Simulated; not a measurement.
# NaO3Cu2, ωPBEh: a self-consistent calculation at fixed positions

Program: an electronic-structure code (development build), plane waves with its own PAW datasets. The cell is a known structure type with other elements put in, at an estimated volume. It was generated, and needn't be a real material.

## Input

Lengths are in Å, energies in eV and positions fractional. Keys for the starting density, mixing and convergence are left out.

```yaml
crystal:
  lattice:
    - [3.054167, 0.0, 0.0]
    - [-1.527083, 2.644987, 0.0]
    - [0.0, 0.0, 7.796294]
  atoms:
    - { symbol: Na, position: [0.0, 0.0, 0.5], spin: 0.0 }
    - { symbol: O, position: [0.33333, 0.66667, 0.665], spin: 0.0 }
    - { symbol: O, position: [0.66667, 0.33333, 0.335], spin: 0.0 }
    - { symbol: O, position: [0.0, 0.0, 0.0], spin: 0.0 }
    - { symbol: Cu, position: [0.33333, 0.66667, 0.1647], spin: 1.0 }
    - { symbol: Cu, position: [0.66667, 0.33333, 0.8353], spin: 1.0 }
kpoints:
  mp_grid: { grid: [7, 7, 3], shift: [0, 0, 0] }
magnetization:
  spin_polarized: true
scf:
  occupations: { method: fermi_dirac }
hamiltonian:
  pseudopotentials: { kind: paw }
  xc: wpbeh
basis:
  ecutwfc: 420
```

## Result

- Free energy: -16433.6477 eV per cell, -2738.9413 eV per atom (its zero depends on the PAW datasets)
- Energy extrapolated to zero smearing: -16433.6294 eV per cell
- Valence electrons: 65
- k-points at the start of the run: 20
- Spin: collinear
- Total spin moment of the cell: about 3.0 μB

Electrons near each atom are the smooth valence density's integral over a sphere (radii in Å: Na 1.40, O 0.95, Cu 1.40). The spheres may overlap, only waves up to 11 Å⁻¹ are summed, and the values aren't ionic charges. The spin moments are the program's own, from other spheres that don't overlap.

| Atom | Electrons | Spin moment, μB |
|---|---|---|
| Na 1 | 8.95 | 0.01 |
| O 2 | 5.57 | 0.60 |
| O 3 | 5.57 | 0.60 |
| O 4 | 5.65 | 0.33 |
| Cu 5 | 18.34 | 0.78 |
| Cu 6 | 18.34 | 0.78 |

Long-wave Fourier components of the smooth valence density, as its integral over the cell times exp(-iG·r), in electrons:

| h k l | d, Å | Re | Im |
|---|---|---|---|
| 0 0 1 | 7.796 | 9.80 | 0.00 |
| 0 0 2 | 3.898 | -7.66 | 0.00 |
| 0 1 0 | 2.645 | -7.25 | 0.00 |
| 1 0 0 | 2.645 | -7.25 | 0.00 |
| 1 -1 0 | 2.645 | -7.25 | 0.00 |
| 0 0 3 | 2.599 | -21.1 | 0.00 |
| 0 1 1 | 2.505 | 6.79 | 0.00 |
| 0 1 -1 | 2.505 | -20.9 | 0.00 |
| 1 0 1 | 2.505 | -20.9 | 0.00 |
| 1 0 -1 | 2.505 | 6.79 | 0.00 |
| 1 -1 1 | 2.505 | 6.87 | 0.00 |
| 1 -1 -1 | 2.505 | -20.9 | 0.00 |
| 0 1 2 | 2.189 | 40.0 | 0.00 |
| 0 1 -2 | 2.189 | -7.09 | 0.00 |

This state isn't known to be the ground state.
